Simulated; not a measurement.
# Sm4Cu8, PBE: a self-consistent calculation at fixed positions

Program: an electronic-structure code (development build), plane waves with its own PAW datasets. The cell is a known structure type with other elements put in, at an estimated volume. It was generated, and needn't be a real material.

## Input

Lengths are in Å, energies in eV and positions fractional. Keys for the starting density, mixing and convergence are left out.

```yaml
crystal:
  lattice:
    - [4.1520241, 8.30404819, 4.1520241]
    - [4.1520241, 0.0, 4.1520241]
    - [-4.1520241, 0.0, 4.1520241]
  atoms:
    - { symbol: Sm, position: [0.0, 0.0, 0.0] }
    - { symbol: Sm, position: [0.5, 0.0, 0.5] }
    - { symbol: Sm, position: [0.25, 0.25, 0.0] }
    - { symbol: Sm, position: [0.75, 0.25, 0.5] }
    - { symbol: Cu, position: [0.125, 0.625, 0.5] }
    - { symbol: Cu, position: [0.625, 0.625, 0.0] }
    - { symbol: Cu, position: [0.375, 0.625, 0.75] }
    - { symbol: Cu, position: [0.875, 0.625, 0.25] }
    - { symbol: Cu, position: [0.375, 0.625, 0.25] }
    - { symbol: Cu, position: [0.875, 0.625, 0.75] }
    - { symbol: Cu, position: [0.125, 0.125, 0.5] }
    - { symbol: Cu, position: [0.625, 0.125, 0.0] }
kpoints:
  mp_grid: { grid: [2, 4, 3], shift: [0.0, 0.0, 0.0] }
magnetization:
  spin_polarized: true
scf:
  occupations: { method: gaussian, width: 0.0923 }
hamiltonian:
  pseudopotentials: { kind: paw }
  xc: pbe
basis:
  ecutwfc: 420
```

## Result

- Free energy: -85977.9084 eV per cell, -7164.8257 eV per atom (its zero depends on the PAW datasets)
- Energy extrapolated to zero smearing: -85977.8064 eV per cell
- Valence electrons: 216
- k-points at the start of the run: 14 (the crystal's symmetry wasn't imposed)
- Spin: collinear

Electrons near each atom are the smooth valence density's integral over a sphere (radii in Å: Sm 1.40, Cu 1.40). The spheres may overlap, only waves up to 11 Å⁻¹ are summed, and the values aren't ionic charges. The spin moments are the program's own, from other spheres that don't overlap.

| Atom | Electrons | Spin moment, μB |
|---|---|---|
| Sm 1 | 13.59 | -5.84 |
| Sm 2 | 13.59 | -5.84 |
| Sm 3 | 13.59 | -5.84 |
| Sm 4 | 13.59 | -5.84 |
| Cu 5 | 18.19 | -0.01 |
| Cu 6 | 18.19 | -0.01 |
| Cu 7 | 18.19 | -0.01 |
| Cu 8 | 18.19 | -0.01 |
| Cu 9 | 18.19 | -0.01 |
| Cu 10 | 18.19 | -0.01 |
| Cu 11 | 18.19 | -0.01 |
| Cu 12 | 18.19 | -0.01 |

Long-wave Fourier components of the smooth valence density, as the integral over the cell of the density times exp(-iG·r), in electrons:

| h k l | d, Å | Re | Im |
|---|---|---|---|
| 0 1 0 | 4.794 | -23.9 | 23.9 |
| 1 0 1 | 4.794 | -23.9 | 23.9 |
| 1 0 -1 | 4.794 | -23.9 | 23.9 |
| 2 1 0 | 4.794 | -23.9 | -23.9 |
| 0 0 2 | 2.936 | 34.2 | 0.00 |
| 2 2 0 | 2.936 | 34.2 | 0.00 |
| 1 -1 1 | 2.936 | 34.2 | 0.00 |
| 1 -1 -1 | 2.936 | 34.2 | 0.00 |
| 3 1 1 | 2.936 | 34.2 | 0.00 |
| 3 1 -1 | 2.936 | 34.2 | 0.00 |
| 0 1 2 | 2.504 | 52.0 | -52.0 |
| 0 1 -2 | 2.504 | 52.0 | -52.0 |
| 1 2 1 | 2.504 | 52.0 | 52.0 |
| 1 2 -1 | 2.504 | 52.0 | 52.0 |

This state isn't known to be the ground state. An open f shell has many self-consistent states, and a run often ends in a higher one.
